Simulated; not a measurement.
# NiI2, PBE: a self-consistent calculation at fixed positions

Program: an electronic-structure code (development build), plane waves with its own PAW datasets. The cell is a known structure type with other elements put in, then strained and with its atoms displaced. It was generated, and needn't be a real material.

## Input

Lengths are in Å, energies in eV and positions fractional. Keys for the starting density, mixing and convergence are left out.

```yaml
crystal:
  lattice:
    - [2.060457, 3.557266, 0.001627]
    - [-2.036916, 3.543675, -0.006996]
    - [0.014479, -0.005206, 6.744804]
  atoms:
    - { symbol: Ni, position: [0.051353, 0.03615, 0.961367] }
    - { symbol: I, position: [0.387778, 0.290947, 0.236301] }
    - { symbol: I, position: [0.661611, 0.63675, 0.747883] }
kpoints:
  mp_grid: { grid: [5, 5, 3], shift: [0.5, 0.0, 0.5] }
magnetization:
  spin_polarized: false
scf:
  occupations: { method: fermi_dirac }
  lower_state_search: "off"
hamiltonian:
  pseudopotentials: { kind: paw }
  xc: pbe
basis:
  ecutwfc: 420
```

## Result

- Free energy: -20865.2203 eV per cell, -6955.0734 eV per atom (its zero depends on the PAW datasets)
- Energy extrapolated to zero smearing: -20865.1186 eV per cell
- Valence electrons: 52
- k-points at the start of the run: 38
- Spin: not polarised

Electrons near each atom are the smooth valence density's integral over a sphere (radii in Å: Ni 1.38, I 1.40). The spheres may overlap, only waves up to 11 Å⁻¹ are summed, and the values aren't ionic charges.

| Atom | Electrons |
|---|---|
| Ni 1 | 17.16 |
| I 2 | 14.99 |
| I 3 | 15.05 |

Long-wave Fourier components of the smooth valence density, as its integral over the cell times exp(-iG·r), in electrons:

| h k l | d, Å | Re | Im |
|---|---|---|---|
| 0 0 1 | 6.745 | 17.4 | 4.06 |
| 1 0 0 | 3.559 | -1.04 | -2.30 |
| 1 1 0 | 3.550 | 3.97 | -8.19 |
| 0 1 0 | 3.539 | 3.74 | -5.67 |
| 0 0 2 | 3.372 | -9.37 | 4.50 |
| 1 0 1 | 3.151 | -2.54 | 0.62 |
| 1 0 -1 | 3.144 | 26.7 | -10.6 |
| 1 1 -1 | 3.144 | -10.1 | -10.4 |
| 1 1 1 | 3.140 | 32.2 | -1.86 |
| 0 1 -1 | 3.139 | 30.2 | -3.10 |
| 0 1 1 | 3.128 | -4.31 | -4.97 |
| 1 0 2 | 2.452 | 21.8 | 1.44 |
| 1 1 -2 | 2.447 | 11.0 | -10.6 |
| 0 1 -2 | 2.447 | 17.8 | -6.90 |

This state isn't known to be the ground state.
